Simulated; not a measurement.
# Sr4Mn2O8, PBE +U: a self-consistent calculation at fixed positions

Program: an electronic-structure code (development build), plane waves with its own PAW datasets. The cell matches entry 1008125 of the Crystallography Open Database, at 0.991 times its volume per atom.

## Input

Lengths are in Å, energies in eV and positions fractional. Keys for the starting density, mixing and convergence are left out.

```yaml
crystal:
  lattice:
    - [0.0, 3.77581948, 0.0]
    - [1.88790974, -1.88790974, 6.22955377]
    - [-3.77581948, 0.0, 12.45910754]
  atoms:
    - { symbol: Sr, position: [0.178, 0.356, 0.178] }
    - { symbol: Sr, position: [0.678, 0.356, 0.678] }
    - { symbol: Sr, position: [0.322, 0.644, 0.322] }
    - { symbol: Sr, position: [0.822, 0.644, 0.822] }
    - { symbol: Mn, position: [0.0, 0.0, 0.0] }
    - { symbol: Mn, position: [0.5, 0.0, 0.5] }
    - { symbol: O, position: [0.0, 0.0, 0.5] }
    - { symbol: O, position: [0.5, 0.0, 0.0] }
    - { symbol: O, position: [0.25, 0.5, 0.75] }
    - { symbol: O, position: [0.75, 0.5, 0.25] }
    - { symbol: O, position: [0.0785, 0.157, 0.0785] }
    - { symbol: O, position: [0.5785, 0.157, 0.5785] }
    - { symbol: O, position: [0.4215, 0.843, 0.4215] }
    - { symbol: O, position: [0.9215, 0.843, 0.9215] }
kpoints:
  mp_grid: { grid: [5, 5, 3], shift: [0.0, 0.0, 0.0] }
magnetization:
  spin_polarized: true
scf:
  occupations: { method: fermi_dirac, width: 0.0129 }
hamiltonian:
  pseudopotentials: { kind: paw }
  xc: pbe
  hubbard:
    projectors: all-electron-ortho-atomic
    sites: [{ species: Mn, l: d, u_eff: 5.7 }]
basis:
  ecutwfc: 420
```

## Result

- Free energy: -26520.7753 eV per cell, -1894.3411 eV per atom (its zero depends on the PAW datasets)
- Energy extrapolated to zero smearing: -26520.7752 eV per cell
- Valence electrons: 118
- k-points at the start of the run: 38 (the crystal's symmetry wasn't imposed)
- Spin: collinear
- Total spin moment of the cell: about 0.0 μB

Electrons near each atom are the smooth valence density's integral over a sphere (radii in Å: Sr 1.40, Mn 1.40, O 0.95). The spheres may overlap, only waves up to 11 Å⁻¹ are summed, and the values aren't ionic charges. The spin moments are the program's own, from other spheres that don't overlap.

| Atom | Electrons | Spin moment, μB |
|---|---|---|
| Sr 1 | 8.15 | 0.00 |
| Sr 2 | 8.15 | 0.00 |
| Sr 3 | 8.15 | 0.00 |
| Sr 4 | 8.15 | 0.00 |
| Mn 5 | 15.72 | -2.75 |
| Mn 6 | 15.72 | 2.75 |
| O 7 | 5.78 | -0.02 |
| O 8 | 5.78 | 0.02 |
| O 9 | 5.78 | 0.00 |
| O 10 | 5.78 | 0.00 |
| O 11 | 5.66 | 0.07 |
| O 12 | 5.66 | -0.07 |
| O 13 | 5.66 | -0.07 |
| O 14 | 5.66 | 0.07 |

Long-wave Fourier components of the smooth valence density, as its integral over the cell times exp(-iG·r), in electrons:

| h k l | d, Å | Re | Im |
|---|---|---|---|
| 0 1 2 | 6.230 | 33.0 | 0.00 |
| 0 0 2 | 3.614 | 19.4 | 0.00 |
| 0 1 0 | 3.614 | 19.4 | 0.00 |
| 1 0 1 | 3.614 | 19.3 | 0.00 |
| 1 -1 -1 | 3.614 | 19.3 | 0.00 |
| 0 2 4 | 3.115 | 8.69 | 0.00 |
| 0 1 4 | 2.794 | 17.8 | 0.00 |
| 0 2 2 | 2.794 | 17.8 | 0.00 |
| 1 1 3 | 2.794 | 17.8 | 0.00 |
| 1 -2 -3 | 2.794 | 17.8 | 0.00 |
| 1 0 -1 | 2.670 | 34.9 | 0.00 |
| 1 -1 1 | 2.670 | 34.9 | 0.00 |
| 1 0 3 | 2.454 | -7.24 | 0.00 |
| 1 1 1 | 2.454 | -7.24 | 0.00 |

This state isn't known to be the ground state.
